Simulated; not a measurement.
# SnHgK2Se4, r2SCAN: a self-consistent calculation at fixed positions

Program: an electronic-structure code (development build), plane waves with its own PAW datasets. The cell is strained, with displaced atoms. It was generated, and needn't be a real material.

## Input

Lengths are in Å, energies in eV and positions fractional. Keys for the starting density, mixing and convergence are left out.

```yaml
crystal:
  lattice:
    - [-3.973855, 3.987832, 3.402381]
    - [3.991231, -4.007748, 3.445675]
    - [3.977769, 4.011662, -3.425503]
  atoms:
    - { symbol: Sn, position: [0.503797, 0.494149, 0.003673] }
    - { symbol: Hg, position: [0.97275, 0.980868, 0.017978] }
    - { symbol: K, position: [0.486532, 0.978236, 0.493084] }
    - { symbol: K, position: [0.013543, 0.466253, 0.502552] }
    - { symbol: Se, position: [0.54234, 0.56046, 0.641226] }
    - { symbol: Se, position: [0.435324, 0.09975, 0.996315] }
    - { symbol: Se, position: [0.899593, 0.912017, 0.32287] }
    - { symbol: Se, position: [0.098949, 0.4531, 0.036164] }
kpoints:
  mp_grid: { grid: [4, 4, 3], shift: [0.0, 0.0, 0.0] }
magnetization:
  spin_polarized: false
scf:
  occupations: { method: fermi_dirac }
  lower_state_search: "off"
hamiltonian:
  pseudopotentials: { kind: paw }
  xc: r2scan
basis:
  ecutwfc: 500
```

## Result

- Free energy: -44869.8630 eV per cell, -5608.7329 eV per atom (its zero depends on the PAW datasets)
- Energy extrapolated to zero smearing: -44869.8630 eV per cell
- Valence electrons: 116
- k-points at the start of the run: 26
- Spin: not polarised

Electrons near each atom are the smooth valence density's integral over a sphere (radii in Å: Sn 1.40, Hg 1.40, K 1.40, Se 1.40). The spheres may overlap, only waves up to 11 Å⁻¹ are summed, and the values aren't ionic charges.

| Atom | Electrons |
|---|---|
| Sn 1 | 12.34 |
| Hg 2 | 18.71 |
| K 3 | 7.84 |
| K 4 | 7.87 |
| Se 5 | 15.07 |
| Se 6 | 15.10 |
| Se 7 | 15.32 |
| Se 8 | 15.04 |

Long-wave Fourier components of the smooth valence density, as its integral over the cell times exp(-iG·r), in electrons:

| h k l | d, Å | Re | Im |
|---|---|---|---|
| 0 0 1 | 5.649 | 26.9 | -6.97 |
| 1 -1 0 | 5.643 | 26.8 | 4.51 |
| 0 1 -1 | 5.217 | 4.45 | 2.93 |
| 0 1 0 | 5.207 | 2.42 | 1.31 |
| 1 0 0 | 5.187 | 1.68 | 0.13 |
| 1 0 -1 | 5.181 | 3.94 | 9.49 |
| 1 -1 1 | 4.000 | 11.6 | -6.10 |
| 1 -1 -1 | 3.985 | 6.86 | -2.67 |
| 1 1 -1 | 3.424 | -14.1 | 7.93 |
| 1 -2 1 | 3.178 | 9.25 | -33.1 |
| 0 1 -2 | 3.174 | 1.41 | -34.4 |
| 1 -2 0 | 3.171 | 9.17 | -34.1 |
| 0 1 1 | 3.167 | 7.06 | -29.2 |
| 1 0 1 | 3.166 | 8.27 | -32.3 |

This state isn't known to be the ground state.
